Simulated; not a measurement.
# Cs2F12Bi2, PBE: a self-consistent calculation at fixed positions

Program: an electronic-structure code (development build), plane waves with its own PAW datasets. The cell is strained, with displaced atoms. It was generated, and needn't be a real material.

## Input

Lengths are in Å, energies in eV and positions fractional. Keys for the starting density, mixing and convergence are left out.

```yaml
crystal:
  lattice:
    - [3.98952, 6.800969, 0.027044]
    - [-4.004194, 2.286319, 2.81107]
    - [3.992832, -2.247187, 5.573318]
  atoms:
    - { symbol: Cs, position: [0.989448, 0.484059, 0.517496] }
    - { symbol: Cs, position: [0.516969, 0.510296, 0.039204] }
    - { symbol: F, position: [0.325406, 0.798429, 0.435772] }
    - { symbol: F, position: [0.800749, 0.755342, 0.908425] }
    - { symbol: F, position: [0.153343, 0.711921, 0.944211] }
    - { symbol: F, position: [0.635995, 0.709571, 0.445897] }
    - { symbol: F, position: [0.015313, 0.112451, 0.73129] }
    - { symbol: F, position: [0.515578, 0.077379, 0.22663] }
    - { symbol: F, position: [0.174765, 0.230641, 0.097842] }
    - { symbol: F, position: [0.696551, 0.248649, 0.589933] }
    - { symbol: F, position: [0.364037, 0.248181, 0.55728] }
    - { symbol: F, position: [0.85991, 0.301314, 0.060883] }
    - { symbol: F, position: [0.470231, 0.914707, 0.761504] }
    - { symbol: F, position: [0.953661, 0.890207, 0.218089] }
    - { symbol: Bi, position: [0.995245, 0.963841, 0.016025] }
    - { symbol: Bi, position: [0.480555, 0.97132, 0.51544] }
kpoints:
  mp_grid: { grid: [3, 4, 3], shift: [0.0, 0.5, 0.5] }
magnetization:
  spin_polarized: false
scf:
  occupations: { method: fermi_dirac }
  lower_state_search: "off"
hamiltonian:
  pseudopotentials: { kind: paw }
  xc: pbe
basis:
  ecutwfc: 420
```

## Result

- Free energy: -45826.3524 eV per cell, -2864.1470 eV per atom (its zero depends on the PAW datasets)
- Energy extrapolated to zero smearing: -45826.3524 eV per cell
- Valence electrons: 132
- k-points at the start of the run: 18
- Spin: not polarised

Electrons near each atom are the smooth valence density's integral over a sphere (radii in Å: Cs 1.40, F 0.96, Bi 1.40). The spheres may overlap, only waves up to 11 Å⁻¹ are summed, and the values aren't ionic charges.

| Atom | Electrons |
|---|---|
| Cs 1 | 6.70 |
| Cs 2 | 6.70 |
| F 3 | 7.12 |
| F 4 | 6.70 |
| F 5 | 6.76 |
| F 6 | 6.76 |
| F 7 | 6.61 |
| F 8 | 6.65 |
| F 9 | 6.68 |
| F 10 | 6.63 |
| F 11 | 6.88 |
| F 12 | 6.66 |
| F 13 | 6.80 |
| F 14 | 7.11 |
| Bi 15 | 14.48 |
| Bi 16 | 15.16 |

Long-wave Fourier components of the smooth valence density, as the integral over the cell of the density times exp(-iG·r), in electrons:

| h k l | d, Å | Re | Im |
|---|---|---|---|
| 1 0 0 | 7.884 | -0.95 | 1.38 |
| 0 0 1 | 7.143 | 1.15 | -0.09 |
| 0 1 0 | 5.347 | 29.6 | 3.90 |
| 1 0 1 | 5.328 | 33.3 | 2.00 |
| 1 0 -1 | 5.260 | 34.6 | 2.93 |
| 0 1 -1 | 4.601 | -1.84 | 2.37 |
| 1 -1 0 | 4.438 | -2.73 | -2.42 |
| 1 1 0 | 4.412 | -3.62 | -7.62 |
| 0 1 1 | 4.019 | -0.58 | 2.89 |
| 1 -1 1 | 3.998 | 24.7 | -6.59 |
| 1 1 -1 | 3.950 | 18.4 | 9.58 |
| 2 0 0 | 3.942 | 29.1 | 5.75 |
| 1 1 1 | 3.584 | 25.4 | 7.32 |
| 1 -1 -1 | 3.577 | 27.9 | 3.18 |

This state isn't known to be the ground state.
